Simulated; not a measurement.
# YbNi2Ge2, PBE: a self-consistent calculation at fixed positions

Program: an electronic-structure code (development build), plane waves with its own PAW datasets. The cell is strained, with displaced atoms. It was generated, and needn't be a real material.

## Input

Lengths are in Å, energies in eV and positions fractional. Keys for the starting density, mixing and convergence are left out.

```yaml
crystal:
  lattice:
    - [-0.018436, 4.021422, 0.009331]
    - [3.992026, -0.018436, 0.02798]
    - [1.952763, 1.990144, -4.836043]
  atoms:
    - { symbol: Yb, position: [0.000582, 0.985195, 0.023839] }
    - { symbol: Ni, position: [0.733005, 0.24669, 0.491191] }
    - { symbol: Ni, position: [0.286893, 0.731059, 0.492413] }
    - { symbol: Ge, position: [0.386292, 0.441414, 0.216633] }
    - { symbol: Ge, position: [0.59463, 0.634664, 0.746969] }
kpoints:
  mp_grid: { grid: [5, 5, 4], shift: [0.0, 0.0, 0.0] }
magnetization:
  spin_polarized: false
scf:
  occupations: { method: tetrahedron }
hamiltonian:
  pseudopotentials: { kind: paw }
  xc: pbe
basis:
  ecutwfc: 420
```

## Result

- Free energy: -34066.3331 eV per cell, -6813.2666 eV per atom (its zero depends on the PAW datasets)
- Valence electrons: 88
- k-points at the start of the run: 51
- Spin: not polarised

Electrons near each atom are the smooth valence density's integral over a sphere (radii in Å: Yb 1.40, Ni 1.38, Ge 1.40). The spheres may overlap, only waves up to 11 Å⁻¹ are summed, and the values aren't ionic charges.

| Atom | Electrons |
|---|---|
| Yb 1 | 22.11 |
| Ni 2 | 17.82 |
| Ni 3 | 18.04 |
| Ge 4 | 13.48 |
| Ge 5 | 13.51 |

Long-wave Fourier components of the smooth valence density, as the integral over the cell of the density times exp(-iG·r), in electrons:

| h k l | d, Å | Re | Im |
|---|---|---|---|
| 0 0 1 | 4.854 | -9.74 | -4.44 |
| 1 0 0 | 3.721 | -3.79 | -0.80 |
| 0 1 0 | 3.710 | -0.43 | 5.82 |
| 1 0 1 | 3.709 | 8.80 | -5.42 |
| 0 1 1 | 3.674 | 5.81 | 0.87 |
| 1 -1 0 | 2.846 | 8.02 | 7.46 |
| 1 1 1 | 2.820 | 7.76 | -3.69 |
| 0 1 -1 | 2.531 | 23.5 | 0.59 |
| 1 0 -1 | 2.527 | 27.8 | 1.18 |
| 1 0 2 | 2.515 | 20.6 | -1.27 |
| 0 1 2 | 2.497 | 25.2 | -3.30 |
| 1 -1 1 | 2.462 | 39.8 | -4.48 |
| 1 1 0 | 2.453 | 43.5 | 0.53 |
| 1 -1 -1 | 2.448 | 38.4 | -3.49 |

This state isn't known to be the ground state. Spin polarisation was switched off, and a magnetic state may lie much lower.
